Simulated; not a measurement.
# PtPr, r2SCAN: a self-consistent calculation at fixed positions

Program: an electronic-structure code (development build), plane waves with its own PAW datasets. The cell is a known structure type with other elements put in, then strained and with its atoms displaced. It was generated, and needn't be a real material.

## Input

Lengths are in Å, energies in eV and positions fractional. Keys for the starting density, mixing and convergence are left out.

```yaml
crystal:
  lattice:
    - [3.485049, 0.03321, -0.008407]
    - [0.03321, 3.574045, -0.00536]
    - [-0.008407, -0.00536, 3.592459]
  atoms:
    - { symbol: Pt, position: [0.013085, 0.007686, 0.988197] }
    - { symbol: Pr, position: [0.485745, 0.50091, 0.492339] }
kpoints:
  mp_grid: { grid: [5, 5, 5], shift: [0.0, 0.5, 0.5] }
magnetization:
  spin_polarized: false
scf:
  occupations: { method: fermi_dirac }
  lower_state_search: standard
hamiltonian:
  pseudopotentials: { kind: paw }
  xc: r2scan
basis:
  ecutwfc: 500
```

## Result

- Free energy: -19486.3997 eV per cell, -9743.1998 eV per atom (its zero depends on the PAW datasets)
- Energy extrapolated to zero smearing: -19486.2347 eV per cell
- Valence electrons: 31
- k-points at the start of the run: 63
- Spin: not polarised

Electrons near each atom are the smooth valence density's integral over a sphere (radii in Å: Pt 1.40, Pr 1.40). The spheres may overlap, only waves up to 11 Å⁻¹ are summed, and the values aren't ionic charges.

| Atom | Electrons |
|---|---|
| Pt 1 | 17.05 |
| Pr 2 | 10.48 |

Long-wave Fourier components of the smooth valence density, as the integral over the cell of the density times exp(-iG·r), in electrons:

| h k l | d, Å | Re | Im |
|---|---|---|---|
| 0 0 1 | 3.592 | 5.64 | 0.60 |
| 0 1 0 | 3.574 | 5.64 | -0.57 |
| 1 0 0 | 3.485 | 5.63 | -1.64 |
| 0 1 -1 | 2.537 | 13.2 | -1.34 |
| 0 1 1 | 2.530 | 13.2 | 0.41 |
| 1 1 0 | 2.519 | 13.1 | -0.82 |
| 1 0 -1 | 2.507 | 13.0 | -1.23 |
| 1 0 1 | 2.495 | 13.0 | 0.49 |
| 1 -1 0 | 2.472 | 12.8 | 0.08 |
| 1 1 -1 | 2.068 | 3.82 | -1.46 |
| 1 1 1 | 2.057 | 3.95 | -0.73 |
| 1 -1 -1 | 2.038 | 3.86 | -0.82 |
| 1 -1 1 | 2.035 | 3.90 | -0.11 |
| 0 0 2 | 1.796 | 6.69 | 0.92 |

This state isn't known to be the ground state. Spin polarisation was switched off, and a magnetic state may lie much lower.
